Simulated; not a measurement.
# Cl4, PBE: a self-consistent calculation at fixed positions

Program: an electronic-structure code (development build), plane waves with its own PAW datasets. The cell is a known structure type with other elements put in, at an estimated volume. It was generated, and needn't be a real material.

## Input

Lengths are in Å, energies in eV and positions fractional. Keys for the starting density, mixing and convergence are left out.

```yaml
crystal:
  lattice:
    - [-3.185409, 0.0, 2.139525]
    - [0.0, -8.328865, 0.0]
    - [3.185409, 0.0, 2.139525]
  atoms:
    - { symbol: Cl, position: [0.135, 0.89, 0.135] }
    - { symbol: Cl, position: [0.635, 0.61, 0.635] }
    - { symbol: Cl, position: [0.865, 0.11, 0.865] }
    - { symbol: Cl, position: [0.365, 0.39, 0.365] }
kpoints:
  mp_grid: { grid: [5, 2, 5], shift: [0.5, 0.0, 0.5] }
magnetization:
  spin_polarized: false
scf:
  occupations: { method: fermi_dirac, width: 0.0623 }
  lower_state_search: "off"
hamiltonian:
  pseudopotentials: { kind: paw }
  xc: pbe
basis:
  ecutwfc: 420
```

## Result

- Free energy: -4317.6648 eV per cell, -1079.4162 eV per atom (its zero depends on the PAW datasets)
- Energy extrapolated to zero smearing: -4317.6648 eV per cell
- Valence electrons: 28
- k-points at the start of the run: 18
- Spin: not polarised

Electrons near each atom are the smooth valence density's integral over a sphere (radii in Å: Cl 1.28). The spheres may overlap, only waves up to 11 Å⁻¹ are summed, and the values aren't ionic charges.

| Atom | Electrons |
|---|---|
| Cl 1 | 6.04 |
| Cl 2 | 6.04 |
| Cl 3 | 6.04 |
| Cl 4 | 6.04 |

Long-wave Fourier components of the smooth valence density, as its integral over the cell times exp(-iG·r), in electrons:

| h k l | d, Å | Re | Im |
|---|---|---|---|
| 0 2 0 | 4.164 | 3.66 | 0.00 |
| 0 1 1 | 3.267 | 7.63 | 0.00 |
| 0 1 -1 | 3.267 | 7.63 | 0.00 |
| 1 1 0 | 3.267 | 7.63 | 0.00 |
| 1 -1 0 | 3.267 | 7.63 | 0.00 |
| 1 0 -1 | 3.185 | 14.3 | 0.00 |
| 0 2 1 | 2.703 | 8.55 | 0.00 |
| 0 2 -1 | 2.703 | -8.55 | 0.00 |
| 1 2 0 | 2.703 | 8.55 | 0.00 |
| 1 -2 0 | 2.703 | -8.55 | 0.00 |
| 1 2 -1 | 2.530 | 1.98 | 0.00 |
| 1 -2 -1 | 2.530 | 1.98 | 0.00 |
| 0 3 1 | 2.187 | -2.74 | 0.00 |
| 0 3 -1 | 2.187 | -2.74 | 0.00 |

This state isn't known to be the ground state.
